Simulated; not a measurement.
# Cs2AgAuCl6, PBE: a self-consistent calculation at fixed positions

Program: an electronic-structure code (development build), plane waves with its own PAW datasets. The cell is strained, with displaced atoms. It was generated, and needn't be a real material.

## Input

Lengths are in Å, energies in eV and positions fractional. Keys for the starting density, mixing and convergence are left out.

```yaml
crystal:
  lattice:
    - [-0.054941, 5.242974, 5.246271]
    - [5.14066, -0.049434, 5.240763]
    - [5.191131, 5.287938, -0.099906]
  atoms:
    - { symbol: Cs, position: [0.281978, 0.257139, 0.212995] }
    - { symbol: Cs, position: [0.745586, 0.753689, 0.775631] }
    - { symbol: Ag, position: [0.472506, 0.483732, 0.491995] }
    - { symbol: Au, position: [0.024952, 0.980866, 0.978735] }
    - { symbol: Cl, position: [0.746103, 0.236437, 0.243889] }
    - { symbol: Cl, position: [0.259071, 0.771139, 0.230859] }
    - { symbol: Cl, position: [0.236746, 0.702627, 0.778301] }
    - { symbol: Cl, position: [0.748038, 0.234386, 0.78351] }
    - { symbol: Cl, position: [0.247024, 0.27235, 0.746662] }
    - { symbol: Cl, position: [0.760662, 0.790504, 0.215866] }
kpoints:
  mp_grid: { grid: [3, 3, 3], shift: [0.0, 0.5, 0.5] }
magnetization:
  spin_polarized: false
scf:
  occupations: { method: fermi_dirac }
  lower_state_search: "off"
hamiltonian:
  pseudopotentials: { kind: paw }
  xc: pbe
basis:
  ecutwfc: 420
```

## Result

- Free energy: -38568.1658 eV per cell, -3856.8166 eV per atom (its zero depends on the PAW datasets)
- Energy extrapolated to zero smearing: -38568.1170 eV per cell
- Valence electrons: 98
- k-points at the start of the run: 14
- Spin: not polarised

Electrons near each atom are the smooth valence density's integral over a sphere (radii in Å: Cs 1.40, Ag 1.40, Au 1.40, Cl 1.28). The spheres may overlap, only waves up to 11 Å⁻¹ are summed, and the values aren't ionic charges.

| Atom | Electrons |
|---|---|
| Cs 1 | 6.69 |
| Cs 2 | 6.69 |
| Ag 3 | 17.94 |
| Au 4 | 17.66 |
| Cl 5 | 6.16 |
| Cl 6 | 6.19 |
| Cl 7 | 6.19 |
| Cl 8 | 6.17 |
| Cl 9 | 6.23 |
| Cl 10 | 6.19 |

Long-wave Fourier components of the smooth valence density, as the integral over the cell of the density times exp(-iG·r), in electrons:

| h k l | d, Å | Re | Im |
|---|---|---|---|
| 0 0 1 | 6.146 | 6.58 | 1.37 |
| 1 0 0 | 6.078 | -1.33 | -5.28 |
| 0 1 0 | 6.068 | 0.30 | -0.17 |
| 1 1 1 | 5.993 | -0.57 | -3.77 |
| 1 1 0 | 5.292 | 30.7 | 10.1 |
| 1 0 1 | 5.290 | 31.1 | 5.50 |
| 0 1 1 | 5.193 | 30.8 | 3.47 |
| 0 1 -1 | 3.775 | 27.8 | 4.83 |
| 1 0 -1 | 3.744 | 26.4 | -2.79 |
| 2 1 1 | 3.708 | 25.2 | 8.73 |
| 1 -1 0 | 3.708 | 26.6 | -0.34 |
| 1 1 2 | 3.703 | 25.8 | 8.28 |
| 1 2 1 | 3.670 | 26.4 | 6.40 |
| 1 1 -1 | 3.219 | -0.19 | -3.62 |

This state isn't known to be the ground state.
